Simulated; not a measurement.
# Hg, PBE: a self-consistent calculation at fixed positions

Program: an electronic-structure code (development build), plane waves with its own PAW datasets. The system is an isolated atom, molecule or cluster in a periodic box.

## Input

Lengths are in Å, energies in eV and positions fractional. Keys for the starting density, mixing and convergence are left out.

```yaml
crystal:
  lattice:
    - [11.86345, 0.0, 0.0]
    - [0.0, 11.593149, 0.0]
    - [0.0, 0.0, 11.014926]
  atoms:
    - { symbol: Hg, position: [0.193499, 0.944112, 0.901204] }
kpoints:
  mp_grid: { grid: [1, 1, 1], shift: [0.0, 0.0, 0.0] }
magnetization:
  spin_polarized: false
scf:
  occupations: { method: fermi_dirac }
  lower_state_search: "off"
hamiltonian:
  pseudopotentials: { kind: paw }
  xc: pbe
basis:
  ecutwfc: 420
```

## Result

- Free energy: -13813.2737 eV per cell, -13813.2737 eV per atom (its zero depends on the PAW datasets)
- Energy extrapolated to zero smearing: -13813.2737 eV per cell
- Valence electrons: 20
- k-points at the start of the run: 1
- Spin: not polarised

Electrons near each atom are the smooth valence density's integral over a sphere (radii in Å: Hg 1.40). The spheres may overlap, only waves up to 11 Å⁻¹ are summed, and the values aren't ionic charges.

| Atom | Electrons |
|---|---|
| Hg 1 | 18.47 |

Long-wave Fourier components of the smooth valence density, as its integral over the cell times exp(-iG·r), in electrons:

| h k l | d, Å | Re | Im |
|---|---|---|---|
| 1 0 0 | 11.863 | 6.72 | -18.1 |
| 0 1 0 | 11.593 | 18.1 | 6.64 |
| 0 0 1 | 11.015 | 15.6 | 11.2 |
| 1 1 0 | 8.291 | 12.1 | -14.2 |
| 1 -1 0 | 8.291 | 0.07 | -18.7 |
| 1 0 1 | 8.072 | 15.4 | -10.4 |
| 1 0 -1 | 8.072 | -4.89 | -17.9 |
| 0 1 1 | 7.985 | 10.5 | 15.3 |
| 0 1 -1 | 7.985 | 17.9 | -4.95 |
| 1 1 1 | 6.624 | 17.5 | -4.34 |
| 1 1 -1 | 6.624 | 1.53 | -17.9 |
| 1 -1 1 | 6.624 | 10.5 | -14.6 |
| 1 -1 -1 | 6.624 | -10.4 | -14.7 |
| 2 0 0 | 5.932 | -13.3 | -11.4 |

This state isn't known to be the ground state.
